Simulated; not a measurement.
# Ba3In2Br2O5, r2SCAN: a self-consistent calculation at fixed positions

Program: an electronic-structure code (development build), plane waves with its own PAW datasets. The cell is strained, with displaced atoms. It was generated, and needn't be a real material.

## Input

Lengths are in Å, energies in eV and positions fractional. Keys for the starting density, mixing and convergence are left out.

```yaml
crystal:
  lattice:
    - [0.008398, 4.210031, -0.031284]
    - [4.269378, 0.008398, 0.025922]
    - [2.060124, 2.204269, -13.036186]
  atoms:
    - { symbol: Ba, position: [0.484091, 0.513971, 0.005476] }
    - { symbol: Ba, position: [0.341632, 0.344359, 0.3089] }
    - { symbol: Ba, position: [0.675724, 0.643755, 0.688952] }
    - { symbol: In, position: [0.086151, 0.084927, 0.842818] }
    - { symbol: In, position: [0.914696, 0.93491, 0.157271] }
    - { symbol: Br, position: [0.23221, 0.194705, 0.58634] }
    - { symbol: Br, position: [0.82556, 0.790968, 0.411114] }
    - { symbol: O, position: [0.596708, 0.089043, 0.824915] }
    - { symbol: O, position: [0.071866, 0.580697, 0.822011] }
    - { symbol: O, position: [0.430181, 0.925096, 0.172669] }
    - { symbol: O, position: [0.927261, 0.383311, 0.179438] }
    - { symbol: O, position: [0.004367, 0.997311, 0.000742] }
kpoints:
  mp_grid: { grid: [4, 4, 2], shift: [0.5, 0.0, 0.0] }
magnetization:
  spin_polarized: false
scf:
  occupations: { method: fermi_dirac }
  lower_state_search: "off"
hamiltonian:
  pseudopotentials: { kind: paw }
  xc: r2scan
basis:
  ecutwfc: 500
```

## Result

- Free energy: -37561.1016 eV per cell, -3130.0918 eV per atom (its zero depends on the PAW datasets)
- Energy extrapolated to zero smearing: -37561.1016 eV per cell
- Valence electrons: 100
- k-points at the start of the run: 16
- Spin: not polarised

Electrons near each atom are the smooth valence density's integral over a sphere (radii in Å: Ba 1.40, In 1.40, Br 1.40, O 0.95). The spheres may overlap, only waves up to 11 Å⁻¹ are summed, and the values aren't ionic charges.

| Atom | Electrons |
|---|---|
| Ba 1 | 7.32 |
| Ba 2 | 7.40 |
| Ba 3 | 7.39 |
| In 4 | 11.70 |
| In 5 | 11.85 |
| Br 6 | 6.17 |
| Br 7 | 6.17 |
| O 8 | 5.69 |
| O 9 | 5.69 |
| O 10 | 5.71 |
| O 11 | 5.72 |
| O 12 | 5.74 |

Long-wave Fourier components of the smooth valence density, as its integral over the cell times exp(-iG·r), in electrons:

| h k l | d, Å | Re | Im |
|---|---|---|---|
| 0 0 1 | 13.032 | 21.4 | -0.46 |
| 0 0 2 | 6.516 | -15.2 | -0.66 |
| 0 0 3 | 4.344 | -18.1 | -0.52 |
| 0 1 0 | 4.221 | 13.5 | -1.99 |
| 0 1 1 | 4.205 | 12.2 | -1.77 |
| 1 0 1 | 4.165 | 11.6 | 0.02 |
| 1 0 0 | 4.146 | 13.5 | -0.10 |
| 0 1 -1 | 3.850 | 7.04 | 0.56 |
| 0 1 2 | 3.813 | 4.87 | 0.95 |
| 1 0 2 | 3.811 | 4.88 | 0.19 |
| 1 0 -1 | 3.767 | 5.19 | -0.23 |
| 0 1 -2 | 3.323 | -5.24 | 2.83 |
| 1 0 3 | 3.299 | -5.83 | -1.63 |
| 0 1 3 | 3.283 | -6.79 | 3.04 |

This state isn't known to be the ground state.
